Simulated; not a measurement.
# AuNaBa4O8, a composed functional: a self-consistent calculation at fixed positions

Program: an electronic-structure code (development build), plane waves with its own PAW datasets. The cell is strained, with displaced atoms. It was generated, and needn't be a real material.

## Input

Lengths are in Å, energies in eV and positions fractional. Keys for the starting density, mixing and convergence are left out.

```yaml
crystal:
  lattice:
    - [-0.015428, 5.984493, -0.007938]
    - [5.998328, -0.015428, 0.006547]
    - [2.982966, 2.994819, -7.764112]
  atoms:
    - { symbol: Au, position: [0.997002, 0.989875, 0.013277] }
    - { symbol: Na, position: [0.49701, 0.494958, 0.003429] }
    - { symbol: Ba, position: [0.6204, 0.102697, 0.773838] }
    - { symbol: Ba, position: [0.122484, 0.616655, 0.764917] }
    - { symbol: Ba, position: [0.37759, 0.875338, 0.234906] }
    - { symbol: Ba, position: [0.872851, 0.377129, 0.242868] }
    - { symbol: O, position: [0.336878, 0.344213, 0.312632] }
    - { symbol: O, position: [0.665734, 0.638235, 0.700092] }
    - { symbol: O, position: [0.250927, 0.261156, 0.485016] }
    - { symbol: O, position: [0.731363, 0.734388, 0.51052] }
    - { symbol: O, position: [0.24533, 0.233133, 0.987458] }
    - { symbol: O, position: [0.25187, 0.766944, 0.992994] }
    - { symbol: O, position: [0.758176, 0.775203, 0.000354] }
    - { symbol: O, position: [0.750538, 0.228249, 0.007675] }
kpoints:
  mp_grid: { grid: [3, 3, 3], shift: [0.0, 0.5, 0.5] }
magnetization:
  spin_polarized: false
scf:
  occupations: { method: gaussian, width: 0.0217 }
  lower_state_search: "off"
hamiltonian:
  pseudopotentials: { kind: paw }
  xc: { exchange: r2scan, correlation: pbe }
basis:
  ecutwfc: 500
```

## Result

- Free energy: -43058.0500 eV per cell, -3075.5750 eV per atom (its zero depends on the PAW datasets)
- Energy extrapolated to zero smearing: -43058.0500 eV per cell
- Valence electrons: 116
- k-points at the start of the run: 14
- Spin: not polarised

Electrons near each atom are the smooth valence density's integral over a sphere (radii in Å: Au 1.40, Na 1.40, Ba 1.40, O 0.95). The spheres may overlap, only waves up to 11 Å⁻¹ are summed, and the values aren't ionic charges.

| Atom | Electrons |
|---|---|
| Au 1 | 18.29 |
| Na 2 | 8.60 |
| Ba 3 | 7.36 |
| Ba 4 | 7.32 |
| Ba 5 | 7.35 |
| Ba 6 | 7.31 |
| O 7 | 5.88 |
| O 8 | 5.66 |
| O 9 | 5.82 |
| O 10 | 5.59 |
| O 11 | 5.70 |
| O 12 | 5.68 |
| O 13 | 5.71 |
| O 14 | 5.66 |

Long-wave Fourier components of the smooth valence density, as its integral over the cell times exp(-iG·r), in electrons:

| h k l | d, Å | Re | Im |
|---|---|---|---|
| 0 0 1 | 7.763 | 36.8 | -1.26 |
| 0 1 0 | 5.599 | 3.55 | 0.90 |
| 0 1 1 | 5.591 | 5.03 | -0.02 |
| 1 0 1 | 5.589 | 1.82 | -0.57 |
| 1 0 0 | 5.579 | 1.76 | 0.27 |
| 1 -1 0 | 4.247 | 21.1 | 0.18 |
| 1 1 1 | 4.226 | 21.3 | 0.58 |
| 0 1 -1 | 3.923 | 21.3 | 2.29 |
| 1 0 2 | 3.920 | 18.6 | -2.65 |
| 0 1 2 | 3.914 | 20.2 | -1.72 |
| 1 0 -1 | 3.910 | 16.9 | 1.45 |
| 0 0 2 | 3.882 | 24.4 | -0.06 |
| 1 -1 1 | 3.732 | 5.69 | -1.36 |
| 1 -1 -1 | 3.721 | 5.02 | 0.43 |

This state isn't known to be the ground state.
